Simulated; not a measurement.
# SnAs, PBE: a self-consistent calculation at fixed positions

Program: an electronic-structure code (development build), plane waves with its own PAW datasets. The cell is strained, with displaced atoms. It was generated, and needn't be a real material.

## Input

Lengths are in Å, energies in eV and positions fractional. Keys for the starting density, mixing and convergence are left out.

```yaml
crystal:
  lattice:
    - [-0.031663, 2.896108, 2.893812]
    - [2.841837, 0.003895, 2.858254]
    - [2.884906, 2.903619, -0.039174]
  atoms:
    - { symbol: Sn, position: [0.99211, 0.021549, 0.031401] }
    - { symbol: As, position: [0.496172, 0.469777, 0.5567] }
kpoints:
  mp_grid: { grid: [5, 5, 5], shift: [0.0, 0.0, 0.0] }
magnetization:
  spin_polarized: false
scf:
  occupations: { method: fermi_dirac }
  lower_state_search: "off"
hamiltonian:
  pseudopotentials: { kind: paw }
  xc: pbe
basis:
  ecutwfc: 420
```

## Result

- Free energy: -10880.4145 eV per cell, -5440.2072 eV per atom (its zero depends on the PAW datasets)
- Energy extrapolated to zero smearing: -10880.4015 eV per cell
- Valence electrons: 29
- k-points at the start of the run: 63
- Spin: not polarised

Electrons near each atom are the smooth valence density's integral over a sphere (radii in Å: Sn 1.40, As 1.40). The spheres may overlap, only waves up to 11 Å⁻¹ are summed, and the values aren't ionic charges.

| Atom | Electrons |
|---|---|
| Sn 1 | 12.14 |
| As 2 | 13.99 |

Long-wave Fourier components of the smooth valence density, as its integral over the cell times exp(-iG·r), in electrons:

| h k l | d, Å | Re | Im |
|---|---|---|---|
| 0 0 1 | 3.373 | -1.40 | 2.02 |
| 1 0 0 | 3.361 | -1.91 | 0.18 |
| 1 1 1 | 3.312 | -2.15 | -0.94 |
| 0 1 0 | 3.306 | -1.79 | -3.20 |
| 1 0 1 | 2.898 | 17.0 | -4.36 |
| 1 1 0 | 2.895 | 17.4 | 1.42 |
| 0 1 1 | 2.878 | 17.0 | -4.17 |
| 1 0 -1 | 2.068 | 12.1 | 4.07 |
| 0 1 -1 | 2.049 | 11.6 | 4.12 |
| 2 1 1 | 2.047 | 12.5 | -2.11 |
| 1 1 2 | 2.046 | 11.2 | -5.97 |
| 1 -1 0 | 2.038 | 12.4 | -0.21 |
| 1 2 1 | 2.015 | 12.0 | -1.81 |
| 1 1 -1 | 1.759 | -0.90 | -2.84 |

This state isn't known to be the ground state.
